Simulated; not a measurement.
# Cr4S8Cd2, PBE: a self-consistent calculation at fixed positions

Program: an electronic-structure code (development build), plane waves with its own PAW datasets. The cell matches entry 1541138 of the Crystallography Open Database, at 1.045 times its volume per atom.

## Input

Lengths are in Å, energies in eV and positions fractional. Keys for the starting density, mixing and convergence are left out.

```yaml
crystal:
  lattice:
    - [0.0, 5.183847, 5.183847]
    - [5.183847, 0.0, 5.183847]
    - [5.183847, 5.183847, 0.0]
  atoms:
    - { symbol: Cr, position: [0.625, 0.625, 0.625] }
    - { symbol: Cr, position: [0.125, 0.625, 0.625] }
    - { symbol: Cr, position: [0.625, 0.625, 0.125] }
    - { symbol: Cr, position: [0.625, 0.125, 0.625] }
    - { symbol: S, position: [0.3893, 0.3893, 0.3893] }
    - { symbol: S, position: [0.4179, 0.8607, 0.8607] }
    - { symbol: S, position: [0.3893, 0.3893, 0.8321] }
    - { symbol: S, position: [0.8607, 0.4179, 0.8607] }
    - { symbol: S, position: [0.8321, 0.3893, 0.3893] }
    - { symbol: S, position: [0.8607, 0.8607, 0.8607] }
    - { symbol: S, position: [0.3893, 0.8321, 0.3893] }
    - { symbol: S, position: [0.8607, 0.8607, 0.4179] }
    - { symbol: Cd, position: [0.0, 0.0, 0.0] }
    - { symbol: Cd, position: [0.25, 0.25, 0.25] }
kpoints:
  mp_grid: { grid: [3, 3, 3], shift: [0.0, 0.0, 0.0] }
magnetization:
  spin_polarized: false
scf:
  occupations: { method: fermi_dirac }
  lower_state_search: "off"
hamiltonian:
  pseudopotentials: { kind: paw }
  xc: pbe
basis:
  ecutwfc: 420
```

## Result

- Free energy: -37240.8916 eV per cell, -2660.0637 eV per atom (its zero depends on the PAW datasets)
- Energy extrapolated to zero smearing: -37240.3933 eV per cell
- Valence electrons: 144
- k-points at the start of the run: 4
- Spin: not polarised

Electrons near each atom are the smooth valence density's integral over a sphere (radii in Å: Cr 1.40, S 1.32, Cd 1.40). The spheres may overlap, only waves up to 11 Å⁻¹ are summed, and the values aren't ionic charges.

| Atom | Electrons |
|---|---|
| Cr 1 | 13.27 |
| Cr 2 | 13.27 |
| Cr 3 | 13.27 |
| Cr 4 | 13.27 |
| S 5 | 5.37 |
| S 6 | 5.37 |
| S 7 | 5.37 |
| S 8 | 5.37 |
| S 9 | 5.37 |
| S 10 | 5.37 |
| S 11 | 5.37 |
| S 12 | 5.37 |
| Cd 13 | 18.81 |
| Cd 14 | 18.81 |

Long-wave Fourier components of the smooth valence density, as its integral over the cell times exp(-iG·r), in electrons:

| h k l | d, Å | Re | Im |
|---|---|---|---|
| 0 0 1 | 5.986 | -3.47 | 3.47 |
| 0 1 0 | 5.986 | -3.47 | 3.47 |
| 1 0 0 | 5.986 | -3.47 | 3.47 |
| 1 1 1 | 5.986 | -3.47 | -3.47 |
| 0 1 -1 | 3.666 | 30.9 | 0.00 |
| 1 0 -1 | 3.666 | 30.9 | 0.00 |
| 1 1 2 | 3.666 | 30.9 | 0.00 |
| 1 2 1 | 3.666 | 30.9 | 0.00 |
| 1 -1 0 | 3.666 | 30.9 | 0.00 |
| 2 1 1 | 3.666 | 30.9 | 0.00 |
| 0 1 2 | 3.126 | 26.6 | 26.6 |
| 0 2 1 | 3.126 | 26.6 | 26.6 |
| 1 0 2 | 3.126 | 26.6 | 26.6 |
| 1 1 -1 | 3.126 | 26.6 | -26.6 |

This state isn't known to be the ground state.
